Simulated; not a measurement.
# NdRbO2, a composed functional: a self-consistent calculation at fixed positions

Program: an electronic-structure code (development build), plane waves with its own PAW datasets. The cell matches entry 1534329 of the Crystallography Open Database, at 0.968 times its volume per atom.

## Input

Lengths are in Å, energies in eV and positions fractional. Keys for the starting density, mixing and convergence are left out.

```yaml
crystal:
  lattice:
    - [1.79929349, 1.03882245, 6.455962]
    - [-1.79929349, 1.03882245, 6.455962]
    - [0.0, -2.07764489, 6.455962]
  atoms:
    - { symbol: Nd, position: [0.5, 0.5, 0.5] }
    - { symbol: Rb, position: [0.0, 0.0, 0.0] }
    - { symbol: O, position: [0.22, 0.22, 0.22] }
    - { symbol: O, position: [0.78, 0.78, 0.78] }
kpoints:
  mp_grid: { grid: [6, 6, 6], shift: [0.5, 0.5, 0.5] }
magnetization:
  spin_polarized: false
scf:
  occupations: { method: methfessel_paxton, width: 0.1157 }
  lower_state_search: "off"
hamiltonian:
  pseudopotentials: { kind: paw }
  xc:
    exchange: { pbe: { weight: 1.0, kappa: 0.732, mu: 0.2733 } }
    correlation: lyp
basis:
  ecutwfc: 420
```

## Result

- Free energy: -11820.6341 eV per cell, -2955.1585 eV per atom (its zero depends on the PAW datasets)
- Energy extrapolated to zero smearing: -11820.6287 eV per cell
- Valence electrons: 35
- k-points at the start of the run: 28
- Spin: not polarised

Electrons near each atom are the smooth valence density's integral over a sphere (radii in Å: Nd 1.40, Rb 1.40, O 0.95). The spheres may overlap, only waves up to 11 Å⁻¹ are summed, and the values aren't ionic charges.

| Atom | Electrons |
|---|---|
| Nd 1 | 11.75 |
| Rb 2 | 7.50 |
| O 3 | 5.69 |
| O 4 | 5.69 |

Long-wave Fourier components of the smooth valence density, as its integral over the cell times exp(-iG·r), in electrons:

| h k l | d, Å | Re | Im |
|---|---|---|---|
| 1 1 1 | 6.456 | -10.5 | 0.00 |
| 2 2 2 | 3.228 | 7.59 | 0.00 |
| 0 0 1 | 3.077 | -0.72 | 0.00 |
| 1 0 0 | 3.077 | -0.72 | 0.00 |
| 0 1 0 | 3.077 | -0.72 | 0.00 |
| 1 0 1 | 2.967 | 2.11 | 0.00 |
| 1 1 0 | 2.967 | 2.11 | 0.00 |
| 0 1 1 | 2.967 | 2.11 | 0.00 |
| 1 1 2 | 2.621 | 15.0 | 0.00 |
| 2 1 1 | 2.621 | 15.0 | 0.00 |
| 1 2 1 | 2.621 | 15.0 | 0.00 |
| 2 1 2 | 2.428 | 4.31 | 0.00 |
| 2 2 1 | 2.428 | 4.31 | 0.00 |
| 1 2 2 | 2.428 | 4.31 | 0.00 |

A later search on this cell and these settings reached a state 1.2 meV per atom lower, so the state above isn't the ground state.
